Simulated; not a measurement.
# Ge6Mg5Ni6, r2SCAN: a self-consistent calculation at fixed positions

Program: an electronic-structure code (development build), plane waves with its own PAW datasets. The system is an isolated atom, molecule or cluster in a periodic box.

## Input

Lengths are in Å, energies in eV and positions fractional. Keys for the starting density, mixing and convergence are left out.

```yaml
crystal:
  lattice:
    - [14.607799, 0.0, 0.0]
    - [0.0, 14.607799, 0.0]
    - [0.0, 0.0, 14.607799]
  atoms:
    - { symbol: Ge, position: [0.406136741, 0.5, 0.291927065] }
    - { symbol: Mg, position: [0.274897455, 0.5, 0.439778143] }
    - { symbol: Mg, position: [0.5, 0.5, 0.5] }
    - { symbol: Ni, position: [0.431564324, 0.358433072, 0.375317487], spin: 2 }
    - { symbol: Ni, position: [0.345079927, 0.5, 0.616707003], spin: 2 }
    - { symbol: Ge, position: [0.37050751, 0.358433072, 0.533316581] }
    - { symbol: Ni, position: [0.431564324, 0.641566928, 0.375317487], spin: 2 }
    - { symbol: Ge, position: [0.37050751, 0.641566928, 0.533316581] }
    - { symbol: Ni, position: [0.570182471, 0.5, 0.32307114], spin: 2 }
    - { symbol: Mg, position: [0.501746796, 0.358433072, 0.68116766] }
    - { symbol: Mg, position: [0.725102545, 0.5, 0.439778143] }
    - { symbol: Ni, position: [0.656666869, 0.358433072, 0.564460656], spin: 2 }
    - { symbol: Ge, position: [0.595610055, 0.358433072, 0.406461562] }
    - { symbol: Ge, position: [0.631239286, 0.5, 0.647851079] }
    - { symbol: Mg, position: [0.501746796, 0.641566928, 0.68116766] }
    - { symbol: Ni, position: [0.656666869, 0.641566928, 0.564460656], spin: 2 }
    - { symbol: Ge, position: [0.595610055, 0.641566928, 0.406461562] }
kpoints:
  mp_grid: { grid: [1, 1, 1], shift: [0.0, 0.0, 0.0] }
magnetization:
  spin_polarized: true
scf:
  occupations: { method: gaussian, width: 0.0515 }
hamiltonian:
  pseudopotentials: { kind: paw }
  xc: r2scan
basis:
  ecutwfc: 500
```

## Result

- Free energy: -70506.3253 eV per cell, -4147.4309 eV per atom (its zero depends on the PAW datasets)
- Energy extrapolated to zero smearing: -70506.3253 eV per cell
- Valence electrons: 242
- k-points at the start of the run: 1
- Spin: collinear

Electrons near each atom are the smooth valence density's integral over a sphere (radii in Å: Ge 1.40, Mg 1.40, Ni 1.38). The spheres may overlap, only waves up to 11 Å⁻¹ are summed, and the values aren't ionic charges. The spin moments are the program's own, from other spheres that don't overlap.

| Atom | Electrons | Spin moment, μB |
|---|---|---|
| Ge 1 | 12.83 | 0.00 |
| Mg 2 | 8.71 | 0.05 |
| Mg 3 | 8.90 | 0.03 |
| Ni 4 | 17.40 | 0.10 |
| Ni 5 | 17.36 | 0.04 |
| Ge 6 | 12.79 | 0.00 |
| Ni 7 | 17.40 | 0.10 |
| Ge 8 | 12.79 | 0.00 |
| Ni 9 | 17.48 | -0.05 |
| Mg 10 | 8.68 | 0.07 |
| Mg 11 | 8.69 | 0.05 |
| Ni 12 | 17.32 | 0.33 |
| Ge 13 | 12.85 | -0.01 |
| Ge 14 | 12.82 | 0.05 |
| Mg 15 | 8.68 | 0.07 |
| Ni 16 | 17.32 | 0.33 |
| Ge 17 | 12.85 | -0.01 |

Long-wave Fourier components of the smooth valence density, as its integral over the cell times exp(-iG·r), in electrons:

| h k l | d, Å | Re | Im |
|---|---|---|---|
| 0 0 1 | 14.608 | -177 | -16.5 |
| 0 1 0 | 14.608 | -184 | 0.00 |
| 1 0 0 | 14.608 | -173 | 5.92 |
| 0 1 1 | 10.329 | 131 | 15.0 |
| 0 1 -1 | 10.329 | 131 | -15.0 |
| 1 0 1 | 10.329 | 112 | 11.9 |
| 1 0 -1 | 10.329 | 129 | -25.0 |
| 1 1 0 | 10.329 | 129 | -2.01 |
| 1 -1 0 | 10.329 | 129 | -2.01 |
| 1 1 1 | 8.434 | -82.6 | -13.1 |
| 1 1 -1 | 8.434 | -92.1 | 18.8 |
| 1 -1 1 | 8.434 | -82.6 | -13.1 |
| 1 -1 -1 | 8.434 | -92.1 | 18.8 |
| 0 0 2 | 7.304 | 44.8 | 11.8 |

This state isn't known to be the ground state.
